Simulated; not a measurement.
# Cd2Tl2S4As4Se6, PBE: a self-consistent calculation at fixed positions

Program: an electronic-structure code (development build), plane waves with its own PAW datasets. The cell is a stack of two films. It was generated, and needn't be a real material.

## Input

Lengths are in Å, energies in eV and positions fractional. Keys for the starting density, mixing and convergence are left out.

```yaml
crystal:
  lattice:
    - [12.781322, -0.172773, -0.202858]
    - [-0.505138, -3.71588, 0.110389]
    - [-0.147467, -0.255549, 9.226162]
  atoms:
    - { symbol: Cd, position: [0.666979, 0.257933, 0.043381] }
    - { symbol: Cd, position: [0.12373, 0.416111, 0.248188] }
    - { symbol: Tl, position: [0.899333, 0.354547, 0.152391] }
    - { symbol: Tl, position: [0.373817, 0.607776, 0.336973] }
    - { symbol: S, position: [0.29643, 0.556428, 0.046046] }
    - { symbol: S, position: [0.766961, 0.744283, 0.220473] }
    - { symbol: S, position: [0.033956, 0.904213, 0.07324] }
    - { symbol: S, position: [0.517064, 0.114952, 0.252861] }
    - { symbol: As, position: [0.462037, 0.248659, 0.586535] }
    - { symbol: As, position: [0.331067, 0.77642, 0.839883] }
    - { symbol: As, position: [0.915912, 0.495639, 0.857713] }
    - { symbol: As, position: [0.852385, 0.491802, 0.539464] }
    - { symbol: Se, position: [0.765678, 0.937008, 0.854934] }
    - { symbol: Se, position: [0.027244, 0.087213, 0.531834] }
    - { symbol: Se, position: [0.638141, 0.908752, 0.553367] }
    - { symbol: Se, position: [0.139865, 0.132977, 0.869582] }
    - { symbol: Se, position: [0.507018, 0.261827, 0.814395] }
    - { symbol: Se, position: [0.287384, 0.710686, 0.578279] }
kpoints:
  mp_grid: { grid: [2, 5, 2], shift: [0.0, 0.5, 0.0] }
magnetization:
  spin_polarized: false
scf:
  occupations: { method: fermi_dirac }
  lower_state_search: "off"
hamiltonian:
  pseudopotentials: { kind: paw }
  xc: pbe
basis:
  ecutwfc: 420
```

## Result

- Free energy: -95238.2976 eV per cell, -5291.0165 eV per atom (its zero depends on the PAW datasets)
- Energy extrapolated to zero smearing: -95238.1459 eV per cell
- Valence electrons: 246
- k-points at the start of the run: 12
- Spin: not polarised

Electrons near each atom are the smooth valence density's integral over a sphere (radii in Å: Cd 1.40, Tl 1.40, S 1.32, As 1.40, Se 1.40). The spheres may overlap, only waves up to 11 Å⁻¹ are summed, and the values aren't ionic charges.

| Atom | Electrons |
|---|---|
| Cd 1 | 18.67 |
| Cd 2 | 18.62 |
| Tl 3 | 11.45 |
| Tl 4 | 11.34 |
| S 5 | 5.40 |
| S 6 | 5.24 |
| S 7 | 5.33 |
| S 8 | 5.13 |
| As 9 | 14.04 |
| As 10 | 14.12 |
| As 11 | 13.73 |
| As 12 | 13.45 |
| Se 13 | 14.90 |
| Se 14 | 14.67 |
| Se 15 | 14.67 |
| Se 16 | 14.75 |
| Se 17 | 15.13 |
| Se 18 | 14.97 |

Long-wave Fourier components of the smooth valence density, as its integral over the cell times exp(-iG·r), in electrons:

| h k l | d, Å | Re | Im |
|---|---|---|---|
| 1 0 0 | 12.685 | 1.92 | 2.45 |
| 0 0 1 | 9.212 | 3.75 | 27.2 |
| 1 0 -1 | 7.542 | 13.6 | 31.7 |
| 1 0 1 | 7.369 | 7.83 | -2.67 |
| 2 0 0 | 6.343 | -1.58 | 5.48 |
| 2 0 -1 | 5.285 | -0.55 | -12.6 |
| 2 0 1 | 5.165 | -34.7 | -14.2 |
| 0 0 2 | 4.606 | 13.1 | 1.02 |
| 1 0 -2 | 4.364 | -14.1 | 19.7 |
| 1 0 2 | 4.296 | 13.9 | 25.4 |
| 3 0 0 | 4.228 | 4.35 | -9.72 |
| 3 0 -1 | 3.879 | 8.01 | 2.19 |
| 3 0 1 | 3.808 | -15.2 | -6.37 |
| 2 0 -2 | 3.771 | 1.78 | -0.60 |

This state isn't known to be the ground state.
